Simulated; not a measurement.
# Ba2O4Cl2Sb2TmTe3, PBE: a self-consistent calculation at fixed positions

Program: an electronic-structure code (development build), plane waves with its own PAW datasets. The cell is a stack of two films. It was generated, and needn't be a real material.

## Input

Lengths are in Å, energies in eV and positions fractional. Keys for the starting density, mixing and convergence are left out.

```yaml
crystal:
  lattice:
    - [5.180486, 0.019626, 0.001887]
    - [0.020256, 5.347746, -0.002293]
    - [0.004518, -0.005319, 12.422085]
  atoms:
    - { symbol: Ba, position: [0.345835, 0.117256, 0.518872] }
    - { symbol: Ba, position: [0.823851, 0.077571, 0.222139] }
    - { symbol: O, position: [0.590117, 0.35749, 0.365989] }
    - { symbol: O, position: [0.077702, 0.787275, 0.364102] }
    - { symbol: O, position: [0.559534, 0.798034, 0.36101] }
    - { symbol: O, position: [0.072079, 0.349718, 0.369766] }
    - { symbol: Cl, position: [0.323086, 0.110072, 0.074598] }
    - { symbol: Cl, position: [0.812222, 0.603283, 0.06962] }
    - { symbol: Sb, position: [0.312812, 0.610338, 0.283601] }
    - { symbol: Sb, position: [0.823552, 0.585863, 0.438437] }
    - { symbol: Tm, position: [0.015412, 0.572816, 0.885176] }
    - { symbol: Te, position: [0.516274, 0.558348, 0.721018] }
    - { symbol: Te, position: [0.517236, 0.066288, 0.880222] }
    - { symbol: Te, position: [0.997965, 0.079877, 0.714465] }
kpoints:
  mp_grid: { grid: [4, 4, 2], shift: [0.5, 0.5, 0.0] }
magnetization:
  spin_polarized: false
scf:
  occupations: { method: fermi_dirac }
  lower_state_search: "off"
hamiltonian:
  pseudopotentials: { kind: paw }
  xc: pbe
basis:
  ecutwfc: 420
```

## Result

- Free energy: -63156.2909 eV per cell, -4511.1636 eV per atom (its zero depends on the PAW datasets)
- Energy extrapolated to zero smearing: -63156.0362 eV per cell
- Valence electrons: 159
- k-points at the start of the run: 16
- Spin: not polarised

Electrons near each atom are the smooth valence density's integral over a sphere (radii in Å: Ba 1.40, O 0.95, Cl 1.28, Sb 1.40, Tm 1.40, Te 1.40). The spheres may overlap, only waves up to 11 Å⁻¹ are summed, and the values aren't ionic charges.

| Atom | Electrons |
|---|---|
| Ba 1 | 7.40 |
| Ba 2 | 7.39 |
| O 3 | 5.77 |
| O 4 | 5.92 |
| O 5 | 5.85 |
| O 6 | 5.76 |
| Cl 7 | 6.22 |
| Cl 8 | 6.27 |
| Sb 9 | 13.79 |
| Sb 10 | 13.80 |
| Tm 11 | 20.78 |
| Te 12 | 14.03 |
| Te 13 | 13.98 |
| Te 14 | 14.08 |

Long-wave Fourier components of the smooth valence density, as its integral over the cell times exp(-iG·r), in electrons:

| h k l | d, Å | Re | Im |
|---|---|---|---|
| 0 0 1 | 12.422 | -5.69 | 4.38 |
| 0 0 2 | 6.211 | -19.7 | 46.0 |
| 0 1 0 | 5.348 | -19.3 | 9.76 |
| 1 0 0 | 5.180 | 6.33 | 1.38 |
| 0 1 -1 | 4.913 | -2.83 | -7.30 |
| 0 1 1 | 4.910 | 13.0 | 4.72 |
| 1 0 1 | 4.782 | 2.52 | 1.94 |
| 1 0 -1 | 4.780 | 5.97 | -5.40 |
| 0 0 3 | 4.141 | 9.36 | -11.3 |
| 0 1 -2 | 4.054 | 14.0 | 19.5 |
| 0 1 2 | 4.051 | -14.4 | -24.1 |
| 1 0 2 | 3.980 | 3.11 | 13.6 |
| 1 0 -2 | 3.977 | 5.39 | -1.08 |
| 1 1 0 | 3.735 | -12.6 | 0.40 |

This state isn't known to be the ground state.
